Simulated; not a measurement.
# Ce2Ru4, PBE: a self-consistent calculation at fixed positions

Program: an electronic-structure code (development build), plane waves with its own PAW datasets. The cell is a known structure type with other elements put in, at an estimated volume. It was generated, and needn't be a real material.

## Input

Lengths are in Å, energies in eV and positions fractional. Keys for the starting density, mixing and convergence are left out.

```yaml
crystal:
  lattice:
    - [0.0, 3.824327, 3.824327]
    - [3.824327, 0.0, 3.824327]
    - [3.824327, 3.824327, 0.0]
  atoms:
    - { symbol: Ce, position: [0.0, 0.0, 0.0] }
    - { symbol: Ce, position: [0.25, 0.25, 0.25] }
    - { symbol: Ru, position: [0.625, 0.625, 0.625] }
    - { symbol: Ru, position: [0.125, 0.625, 0.625] }
    - { symbol: Ru, position: [0.625, 0.625, 0.125] }
    - { symbol: Ru, position: [0.625, 0.125, 0.625] }
kpoints:
  mp_grid: { grid: [4, 4, 4], shift: [0.0, 0.0, 0.0] }
magnetization:
  spin_polarized: false
scf:
  occupations: { method: fermi_dirac }
  lower_state_search: "off"
hamiltonian:
  pseudopotentials: { kind: paw }
  xc: pbe
basis:
  ecutwfc: 420
```

## Result

- Free energy: -36667.5312 eV per cell, -6111.2552 eV per atom (its zero depends on the PAW datasets)
- Energy extrapolated to zero smearing: -36667.3656 eV per cell
- Valence electrons: 88
- k-points at the start of the run: 8
- Spin: not polarised

Electrons near each atom are the smooth valence density's integral over a sphere (radii in Å: Ce 1.40, Ru 1.40). The spheres may overlap, only waves up to 11 Å⁻¹ are summed, and the values aren't ionic charges.

| Atom | Electrons |
|---|---|
| Ce 1 | 9.46 |
| Ce 2 | 9.46 |
| Ru 3 | 15.19 |
| Ru 4 | 15.19 |
| Ru 5 | 15.19 |
| Ru 6 | 15.19 |

Long-wave Fourier components of the smooth valence density, as its integral over the cell times exp(-iG·r), in electrons:

| h k l | d, Å | Re | Im |
|---|---|---|---|
| 0 0 1 | 4.416 | -10.3 | 10.3 |
| 0 1 0 | 4.416 | -10.3 | 10.3 |
| 1 0 0 | 4.416 | -10.3 | 10.3 |
| 1 1 1 | 4.416 | -10.3 | -10.3 |
| 0 1 -1 | 2.704 | 7.32 | 0.00 |
| 1 0 -1 | 2.704 | 7.32 | 0.00 |
| 1 1 2 | 2.704 | 7.32 | 0.00 |
| 1 2 1 | 2.704 | 7.32 | 0.00 |
| 1 -1 0 | 2.704 | 7.32 | 0.00 |
| 2 1 1 | 2.704 | 7.32 | 0.00 |
| 0 1 2 | 2.306 | 12.6 | 12.6 |
| 0 2 1 | 2.306 | 12.6 | 12.6 |
| 1 0 2 | 2.306 | 12.6 | 12.6 |
| 1 1 -1 | 2.306 | 12.6 | -12.6 |

This state isn't known to be the ground state.
